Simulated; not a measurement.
# N2W, PBE: a self-consistent calculation at fixed positions

Program: an electronic-structure code (development build), plane waves with its own PAW datasets. The cell is a crystal's, with a point defect. It was generated, and needn't be a real material.

## Input

Lengths are in Å, energies in eV and positions fractional. Keys for the starting density, mixing and convergence are left out.

```yaml
crystal:
  lattice:
    - [1.425208, 2.405278, -0.016803]
    - [-1.45823, 2.424344, 0.007798]
    - [-0.048181, -0.010182, 5.867369]
  atoms:
    - { symbol: "N", position: [0.00402, 0.021301, 0.000373] }
    - { symbol: "N", position: [0.970601, 0.020241, 0.510735] }
    - { symbol: W, position: [0.369819, 0.3244, 0.764037] }
kpoints:
  mp_grid: { grid: [7, 7, 3], shift: [0.0, 0.0, 0.5] }
magnetization:
  spin_polarized: false
scf:
  occupations: { method: fermi_dirac, width: 0.1486 }
  lower_state_search: "off"
hamiltonian:
  pseudopotentials: { kind: paw }
  xc: pbe
basis:
  ecutwfc: 420
```

## Result

- Free energy: -11150.0500 eV per cell, -3716.6833 eV per atom (its zero depends on the PAW datasets)
- Energy extrapolated to zero smearing: -11149.9485 eV per cell
- Valence electrons: 24
- k-points at the start of the run: 74
- Spin: not polarised

Electrons near each atom are the smooth valence density's integral over a sphere (radii in Å: N 1.02, W 1.40). The spheres may overlap, only waves up to 11 Å⁻¹ are summed, and the values aren't ionic charges.

| Atom | Electrons |
|---|---|
| N 1 | 4.68 |
| N 2 | 4.58 |
| W 3 | 12.83 |

Long-wave Fourier components of the smooth valence density, as its integral over the cell times exp(-iG·r), in electrons:

| h k l | d, Å | Re | Im |
|---|---|---|---|
| 0 0 1 | 5.867 | 1.01 | 11.6 |
| 0 0 2 | 2.933 | -0.57 | 0.82 |
| 0 1 0 | 2.490 | 2.92 | -5.80 |
| 1 0 0 | 2.461 | 1.52 | -3.62 |
| 1 1 0 | 2.415 | 3.41 | 4.82 |
| 0 1 1 | 2.303 | 4.37 | -2.48 |
| 1 0 -1 | 2.283 | -3.77 | 2.36 |
| 0 1 -1 | 2.282 | -4.64 | 1.60 |
| 1 0 1 | 2.256 | 3.25 | -3.93 |
| 1 1 -1 | 2.236 | 4.33 | 1.31 |
| 1 1 1 | 2.230 | -4.65 | -1.56 |
| 0 0 3 | 1.956 | -0.91 | -3.16 |
| 0 1 2 | 1.910 | 5.72 | 2.14 |
| 1 0 -2 | 1.901 | 5.37 | 3.48 |

This state isn't known to be the ground state.
